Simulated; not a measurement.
# Lu6H24Na4Be4, revPBE: a self-consistent calculation at fixed positions

Program: an electronic-structure code (development build), plane waves with its own PAW datasets. The cell is a stack of two films. It was generated, and needn't be a real material.

## Input

Lengths are in Å, energies in eV and positions fractional. Keys for the starting density, mixing and convergence are left out.

```yaml
crystal:
  lattice:
    - [3.295721, -0.022033, -0.008352]
    - [-0.022033, 3.418929, 0.050095]
    - [-0.071756, 0.430397, 29.925936]
  atoms:
    - { symbol: Lu, position: [0.017953, 0.549892, 0.022452] }
    - { symbol: Lu, position: [0.504462, 0.048407, 0.117376] }
    - { symbol: Lu, position: [0.02454, 0.535094, 0.210746] }
    - { symbol: Lu, position: [0.502244, 0.033148, 0.303901] }
    - { symbol: Lu, position: [0.023677, 0.539844, 0.398158] }
    - { symbol: Lu, position: [0.526571, 0.011846, 0.491549] }
    - { symbol: H, position: [0.51004, 0.536812, 0.070482] }
    - { symbol: H, position: [0.022767, 0.022412, 0.163725] }
    - { symbol: H, position: [0.493664, 0.534197, 0.255906] }
    - { symbol: H, position: [0.995608, 0.033105, 0.34831] }
    - { symbol: H, position: [0.496578, 0.547796, 0.444357] }
    - { symbol: H, position: [0.014355, 0.0205, 0.534154] }
    - { symbol: H, position: [0.999486, 0.024604, 0.071757] }
    - { symbol: H, position: [0.527174, 0.551368, 0.160809] }
    - { symbol: H, position: [0.01552, 0.03442, 0.254751] }
    - { symbol: H, position: [0.51262, 0.519465, 0.350577] }
    - { symbol: H, position: [0.024029, 0.020422, 0.441645] }
    - { symbol: H, position: [0.526328, 0.518593, 0.537792] }
    - { symbol: Na, position: [0.997587, 0.942243, 0.649477] }
    - { symbol: Na, position: [0.963406, 0.937659, 0.75561] }
    - { symbol: Na, position: [0.005006, 0.938576, 0.853688] }
    - { symbol: Na, position: [0.976459, 0.947858, 0.955715] }
    - { symbol: Be, position: [0.488877, 0.433734, 0.601623] }
    - { symbol: Be, position: [0.461333, 0.421072, 0.701573] }
    - { symbol: Be, position: [0.481604, 0.446829, 0.803899] }
    - { symbol: Be, position: [0.462051, 0.439753, 0.906514] }
    - { symbol: H, position: [0.51139, 0.928749, 0.601282] }
    - { symbol: H, position: [0.488098, 0.935391, 0.700874] }
    - { symbol: H, position: [0.4706, 0.917928, 0.803719] }
    - { symbol: H, position: [0.464545, 0.945875, 0.90428] }
    - { symbol: H, position: [0.993923, 0.453056, 0.600549] }
    - { symbol: H, position: [0.982906, 0.432435, 0.701456] }
    - { symbol: H, position: [0.969035, 0.440709, 0.803712] }
    - { symbol: H, position: [0.001058, 0.4352, 0.907549] }
    - { symbol: H, position: [0.48458, 0.444987, 0.651487] }
    - { symbol: H, position: [0.462704, 0.440325, 0.753734] }
    - { symbol: H, position: [0.466834, 0.452701, 0.856021] }
    - { symbol: H, position: [0.497326, 0.449401, 0.959467] }
kpoints:
  mp_grid: { grid: [6, 5, 1], shift: [0.0, 0.5, 0.0] }
magnetization:
  spin_polarized: false
scf:
  occupations: { method: fermi_dirac }
  lower_state_search: "off"
hamiltonian:
  pseudopotentials: { kind: paw }
  xc: revpbe
basis:
  ecutwfc: 420
```

## Result

- Free energy: -95162.4922 eV per cell, -2504.2761 eV per atom (its zero depends on the PAW datasets)
- Energy extrapolated to zero smearing: -95162.4314 eV per cell
- Valence electrons: 218
- k-points at the start of the run: 16
- Spin: not polarised

Electrons near each atom are the smooth valence density's integral over a sphere (radii in Å: Lu 1.40, H 0.66, Na 1.40, Be 1.31). The spheres may overlap, only waves up to 11 Å⁻¹ are summed, and the values aren't ionic charges.

| Atom | Electrons |
|---|---|
| Lu 1 | 22.96 |
| Lu 2 | 22.98 |
| Lu 3 | 22.98 |
| Lu 4 | 22.95 |
| Lu 5 | 22.98 |
| Lu 6 | 22.94 |
| H 7 | 0.70 |
| H 8 | 0.71 |
| H 9 | 0.71 |
| H 10 | 0.71 |
| H 11 | 0.72 |
| H 12 | 0.67 |
| H 13 | 0.70 |
| H 14 | 0.71 |
| H 15 | 0.71 |
| H 16 | 0.70 |
| H 17 | 0.71 |
| H 18 | 0.66 |
| Na 19 | 8.51 |
| Na 20 | 8.50 |
| Na 21 | 8.51 |
| Na 22 | 8.64 |
| Be 23 | 2.00 |
| Be 24 | 2.27 |
| Be 25 | 2.32 |
| Be 26 | 2.30 |
| H 27 | 0.67 |
| H 28 | 0.70 |
| H 29 | 0.72 |
| H 30 | 0.71 |
| H 31 | 0.69 |
| H 32 | 0.72 |
| H 33 | 0.73 |
| H 34 | 0.73 |
| H 35 | 0.76 |
| H 36 | 0.75 |
| H 37 | 0.75 |
| H 38 | 0.68 |

Long-wave Fourier components of the smooth valence density, as its integral over the cell times exp(-iG·r), in electrons:

| h k l | d, Å | Re | Im |
|---|---|---|---|
| 0 0 1 | 29.916 | 4.15 | -49.7 |
| 0 0 2 | 14.958 | 7.05 | 3.69 |
| 0 0 3 | 9.972 | 0.43 | -19.0 |
| 0 0 4 | 7.479 | 12.5 | 4.22 |
| 0 0 5 | 5.983 | -1.29 | -11.9 |
| 0 0 6 | 4.986 | 19.7 | 3.75 |
| 0 0 7 | 4.274 | -5.58 | -1.64 |
| 0 0 8 | 3.740 | 30.6 | -7.41 |
| 0 1 0 | 3.418 | 21.3 | 11.8 |
| 0 1 1 | 3.407 | -18.5 | 18.7 |
| 0 1 -1 | 3.385 | -7.06 | -11.5 |
| 0 1 2 | 3.353 | -8.49 | -1.85 |
| 0 0 9 | 3.324 | 0.04 | 23.8 |
| 0 1 -2 | 3.311 | 1.67 | 6.95 |

This state isn't known to be the ground state.
